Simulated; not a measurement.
# IYbBi2O4, revPBE: a self-consistent calculation at fixed positions

Program: an electronic-structure code (development build), plane waves with its own PAW datasets. The cell matches entry 1526555 of the Crystallography Open Database, at 0.995 times its volume per atom.

## Input

Lengths are in Å, energies in eV and positions fractional. Keys for the starting density, mixing and convergence are left out.

```yaml
crystal:
  lattice:
    - [3.868093, 0.0, 0.0]
    - [0.0, 3.868093, 0.0]
    - [0.0, 0.0, 9.530981]
  atoms:
    - { symbol: I, position: [0.0, 0.0, 0.5] }
    - { symbol: Yb, position: [0.0, 0.0, 0.0] }
    - { symbol: Bi, position: [0.5, 0.5, 0.7429] }
    - { symbol: Bi, position: [0.5, 0.5, 0.2571] }
    - { symbol: O, position: [0.5, 0.0, 0.862] }
    - { symbol: O, position: [0.0, 0.5, 0.862] }
    - { symbol: O, position: [0.5, 0.0, 0.138] }
    - { symbol: O, position: [0.0, 0.5, 0.138] }
kpoints:
  mp_grid: { grid: [5, 5, 2], shift: [0.5, 0.5, 0.0] }
magnetization:
  spin_polarized: false
scf:
  occupations: { method: fermi_dirac }
  lower_state_search: "off"
hamiltonian:
  pseudopotentials: { kind: paw }
  xc: revpbe
basis:
  ecutwfc: 420
```

## Result

- Free energy: -48416.4172 eV per cell, -6052.0521 eV per atom (its zero depends on the PAW datasets)
- Energy extrapolated to zero smearing: -48416.2849 eV per cell
- Valence electrons: 95
- k-points at the start of the run: 12
- Spin: not polarised

Electrons near each atom are the smooth valence density's integral over a sphere (radii in Å: I 1.40, Yb 1.40, Bi 1.40, O 0.95). The spheres may overlap, only waves up to 11 Å⁻¹ are summed, and the values aren't ionic charges.

| Atom | Electrons |
|---|---|
| I 1 | 15.14 |
| Yb 2 | 22.10 |
| Bi 3 | 12.74 |
| Bi 4 | 12.74 |
| O 5 | 5.70 |
| O 6 | 5.70 |
| O 7 | 5.70 |
| O 8 | 5.70 |

Long-wave Fourier components of the smooth valence density, as its integral over the cell times exp(-iG·r), in electrons:

| h k l | d, Å | Re | Im |
|---|---|---|---|
| 0 0 1 | 9.531 | 20.7 | 0.00 |
| 0 0 2 | 4.766 | 7.96 | 0.00 |
| 0 1 0 | 3.868 | 11.3 | 0.00 |
| 1 0 0 | 3.868 | 11.3 | 0.00 |
| 0 1 1 | 3.584 | 7.31 | 0.00 |
| 0 1 -1 | 3.584 | 7.31 | 0.00 |
| 1 0 1 | 3.584 | 7.31 | 0.00 |
| 1 0 -1 | 3.584 | 7.31 | 0.00 |
| 0 0 3 | 3.177 | -7.53 | 0.00 |
| 0 1 2 | 3.003 | 42.2 | 0.00 |
| 0 1 -2 | 3.003 | 42.2 | 0.00 |
| 1 0 2 | 3.003 | 42.2 | 0.00 |
| 1 0 -2 | 3.003 | 42.2 | 0.00 |
| 1 1 0 | 2.735 | 21.9 | 0.00 |

This state isn't known to be the ground state.
